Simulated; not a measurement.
# Os4S8, PBE: a self-consistent calculation at fixed positions

Program: an electronic-structure code (development build), plane waves with its own PAW datasets. The cell is a known structure type with other elements put in, then strained and with its atoms displaced. It was generated, and needn't be a real material.

## Input

Lengths are in Å, energies in eV and positions fractional. Keys for the starting density, mixing and convergence are left out.

```yaml
crystal:
  lattice:
    - [5.71211, -0.009301, 0.013719]
    - [-0.009301, 5.772798, 0.017168]
    - [0.013719, 0.017168, 5.810862]
  atoms:
    - { symbol: Os, position: [0.0214, 0.016503, 0.003543] }
    - { symbol: Os, position: [0.496815, 0.009375, 0.491281] }
    - { symbol: Os, position: [0.496287, 0.480549, 0.998817] }
    - { symbol: Os, position: [0.009212, 0.499789, 0.502417] }
    - { symbol: S, position: [0.372652, 0.388941, 0.365125] }
    - { symbol: S, position: [0.111835, 0.607518, 0.872558] }
    - { symbol: S, position: [0.902018, 0.136902, 0.598517] }
    - { symbol: S, position: [0.613825, 0.876732, 0.120429] }
    - { symbol: S, position: [0.623411, 0.621203, 0.626643] }
    - { symbol: S, position: [0.882157, 0.375239, 0.128837] }
    - { symbol: S, position: [0.084155, 0.894933, 0.363557] }
    - { symbol: S, position: [0.375561, 0.111458, 0.882849] }
kpoints:
  mp_grid: { grid: [3, 3, 3], shift: [0.0, 0.0, 0.5] }
magnetization:
  spin_polarized: false
scf:
  occupations: { method: fermi_dirac }
  lower_state_search: "off"
hamiltonian:
  pseudopotentials: { kind: paw }
  xc: pbe
basis:
  ecutwfc: 420
```

## Result

- Free energy: -52757.4542 eV per cell, -4396.4545 eV per atom (its zero depends on the PAW datasets)
- Energy extrapolated to zero smearing: -52757.4270 eV per cell
- Valence electrons: 112
- k-points at the start of the run: 14
- Spin: not polarised

Electrons near each atom are the smooth valence density's integral over a sphere (radii in Å: Os 1.40, S 1.32). The spheres may overlap, only waves up to 11 Å⁻¹ are summed, and the values aren't ionic charges.

| Atom | Electrons |
|---|---|
| Os 1 | 15.18 |
| Os 2 | 14.86 |
| Os 3 | 15.07 |
| Os 4 | 15.23 |
| S 5 | 5.62 |
| S 6 | 5.50 |
| S 7 | 5.60 |
| S 8 | 5.44 |
| S 9 | 5.44 |
| S 10 | 5.55 |
| S 11 | 5.64 |
| S 12 | 5.70 |

Long-wave Fourier components of the smooth valence density, as the integral over the cell of the density times exp(-iG·r), in electrons:

| h k l | d, Å | Re | Im |
|---|---|---|---|
| 0 0 1 | 5.811 | 0.13 | -1.84 |
| 0 1 0 | 5.773 | -0.26 | -4.46 |
| 1 0 0 | 5.712 | 1.20 | -3.04 |
| 0 1 1 | 4.107 | -0.34 | -3.31 |
| 1 0 1 | 4.083 | -0.80 | -1.56 |
| 0 1 -1 | 4.083 | 0.69 | 0.48 |
| 1 -1 0 | 4.067 | 1.12 | -0.88 |
| 1 0 -1 | 4.064 | -1.60 | -1.70 |
| 1 1 0 | 4.054 | -1.08 | -0.97 |
| 1 1 1 | 3.337 | 31.1 | -2.37 |
| 1 -1 -1 | 3.333 | 30.0 | -1.25 |
| 1 -1 1 | 3.331 | 30.9 | -2.31 |
| 1 1 -1 | 3.313 | 29.4 | -1.07 |
| 0 0 2 | 2.905 | 35.4 | 0.42 |

This state isn't known to be the ground state.
